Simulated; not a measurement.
# SmB6, PBE: a self-consistent calculation at fixed positions

Program: an electronic-structure code (development build), plane waves with its own PAW datasets. The cell is strained, with displaced atoms. It was generated, and needn't be a real material.

## Input

Lengths are in Å, energies in eV and positions fractional. Keys for the starting density, mixing and convergence are left out.

```yaml
crystal:
  lattice:
    - [4.136533, -0.11252, -0.040127]
    - [-0.11252, 4.14874, 0.007937]
    - [-0.040127, 0.007937, 4.12115]
  atoms:
    - { symbol: Sm, position: [0.4941, 0.48867, 0.476138] }
    - { symbol: B, position: [0.001902, 0.981872, 0.293247] }
    - { symbol: B, position: [0.017903, 0.004604, 0.691817] }
    - { symbol: B, position: [0.304452, 0.007756, 0.01077] }
    - { symbol: B, position: [0.720231, 0.984745, 0.993364] }
    - { symbol: B, position: [0.99473, 0.270369, 0.007878] }
    - { symbol: B, position: [0.002185, 0.680451, 0.983383] }
kpoints:
  mp_grid: { grid: [4, 4, 5], shift: [0.0, 0.0, 0.5] }
magnetization:
  spin_polarized: false
scf:
  occupations: { method: fermi_dirac }
  lower_state_search: "off"
hamiltonian:
  pseudopotentials: { kind: paw }
  xc: pbe
basis:
  ecutwfc: 420
```

## Result

- Free energy: -9178.6056 eV per cell, -1311.2294 eV per atom (its zero depends on the PAW datasets)
- Energy extrapolated to zero smearing: -9178.2159 eV per cell
- Valence electrons: 34
- k-points at the start of the run: 42
- Spin: not polarised

Electrons near each atom are the smooth valence density's integral over a sphere (radii in Å: Sm 1.40, B 1.15). The spheres may overlap, only waves up to 11 Å⁻¹ are summed, and the values aren't ionic charges.

| Atom | Electrons |
|---|---|
| Sm 1 | 13.65 |
| B 2 | 3.73 |
| B 3 | 3.59 |
| B 4 | 3.54 |
| B 5 | 3.71 |
| B 6 | 3.82 |
| B 7 | 3.44 |

Long-wave Fourier components of the smooth valence density, as the integral over the cell of the density times exp(-iG·r), in electrons:

| h k l | d, Å | Re | Im |
|---|---|---|---|
| 0 1 0 | 4.144 | -4.09 | -0.72 |
| 1 0 0 | 4.131 | -4.04 | -0.54 |
| 0 0 1 | 4.121 | -4.13 | -1.69 |
| 1 -1 0 | 3.009 | 10.2 | -0.37 |
| 1 0 -1 | 2.946 | 9.63 | -0.82 |
| 0 1 1 | 2.926 | 9.34 | 1.60 |
| 0 1 -1 | 2.917 | 9.52 | -0.66 |
| 1 0 1 | 2.890 | 9.30 | 1.77 |
| 1 1 0 | 2.850 | 9.23 | 0.75 |
| 1 -1 -1 | 2.449 | -8.49 | 1.59 |
| 1 -1 1 | 2.411 | -8.35 | -0.59 |
| 1 1 -1 | 2.356 | -8.21 | 0.29 |
| 1 1 1 | 2.332 | -7.87 | -1.76 |
| 0 2 0 | 2.072 | 6.86 | 0.58 |

This state isn't known to be the ground state. Spin polarisation was switched off, and a magnetic state may lie much lower.
